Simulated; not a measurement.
# Ca2Pd6O8, r2SCAN: a self-consistent calculation at fixed positions

Program: an electronic-structure code (development build), plane waves with its own PAW datasets. The cell matches entry 1008075 of the Crystallography Open Database, at 0.997 times its volume per atom.

## Input

Lengths are in Å, energies in eV and positions fractional. Keys for the starting density, mixing and convergence are left out.

```yaml
crystal:
  lattice:
    - [5.741449, 0.0, 0.0]
    - [0.0, 5.741449, 0.0]
    - [0.0, 0.0, 5.741449]
  atoms:
    - { symbol: Ca, position: [0.0, 0.0, 0.0] }
    - { symbol: Ca, position: [0.5, 0.5, 0.5] }
    - { symbol: Pd, position: [0.25, 0.0, 0.5] }
    - { symbol: Pd, position: [0.5, 0.75, 0.0] }
    - { symbol: Pd, position: [0.75, 0.0, 0.5] }
    - { symbol: Pd, position: [0.5, 0.25, 0.0] }
    - { symbol: Pd, position: [0.0, 0.5, 0.75] }
    - { symbol: Pd, position: [0.0, 0.5, 0.25] }
    - { symbol: O, position: [0.25, 0.25, 0.25] }
    - { symbol: O, position: [0.25, 0.75, 0.75] }
    - { symbol: O, position: [0.75, 0.75, 0.25] }
    - { symbol: O, position: [0.75, 0.25, 0.75] }
    - { symbol: O, position: [0.75, 0.75, 0.75] }
    - { symbol: O, position: [0.75, 0.25, 0.25] }
    - { symbol: O, position: [0.25, 0.25, 0.75] }
    - { symbol: O, position: [0.25, 0.75, 0.25] }
kpoints:
  mp_grid: { grid: [3, 3, 3], shift: [0.0, 0.0, 0.0] }
magnetization:
  spin_polarized: false
scf:
  occupations: { method: fermi_dirac }
  lower_state_search: "off"
hamiltonian:
  pseudopotentials: { kind: paw }
  xc: r2scan
basis:
  ecutwfc: 500
```

## Result

- Free energy: -50107.3598 eV per cell, -3131.7100 eV per atom (its zero depends on the PAW datasets)
- Energy extrapolated to zero smearing: -50107.3095 eV per cell
- Valence electrons: 176
- k-points at the start of the run: 4
- Spin: not polarised

Electrons near each atom are the smooth valence density's integral over a sphere (radii in Å: Ca 1.40, Pd 1.40, O 0.95). The spheres may overlap, only waves up to 11 Å⁻¹ are summed, and the values aren't ionic charges.

| Atom | Electrons |
|---|---|
| Ca 1 | 8.55 |
| Ca 2 | 8.55 |
| Pd 3 | 17.61 |
| Pd 4 | 17.61 |
| Pd 5 | 17.61 |
| Pd 6 | 17.61 |
| Pd 7 | 17.61 |
| Pd 8 | 17.61 |
| O 9 | 5.72 |
| O 10 | 5.72 |
| O 11 | 5.72 |
| O 12 | 5.72 |
| O 13 | 5.72 |
| O 14 | 5.72 |
| O 15 | 5.72 |
| O 16 | 5.72 |

Long-wave Fourier components of the smooth valence density, as its integral over the cell times exp(-iG·r), in electrons:

| h k l | d, Å | Re | Im |
|---|---|---|---|
| 0 1 1 | 4.060 | -13.9 | 0.00 |
| 0 1 -1 | 4.060 | -13.9 | 0.00 |
| 1 0 1 | 4.060 | -13.9 | 0.00 |
| 1 0 -1 | 4.060 | -13.9 | 0.00 |
| 1 1 0 | 4.060 | -13.9 | 0.00 |
| 1 -1 0 | 4.060 | -13.9 | 0.00 |
| 0 0 2 | 2.871 | -0.91 | 0.00 |
| 0 2 0 | 2.871 | -0.91 | 0.00 |
| 2 0 0 | 2.871 | -0.91 | 0.00 |
| 0 1 2 | 2.568 | 40.3 | 0.00 |
| 0 1 -2 | 2.568 | 40.3 | 0.00 |
| 0 2 1 | 2.568 | -40.3 | 0.00 |
| 0 2 -1 | 2.568 | -40.3 | 0.00 |
| 1 0 2 | 2.568 | -40.3 | 0.00 |

This state isn't known to be the ground state.
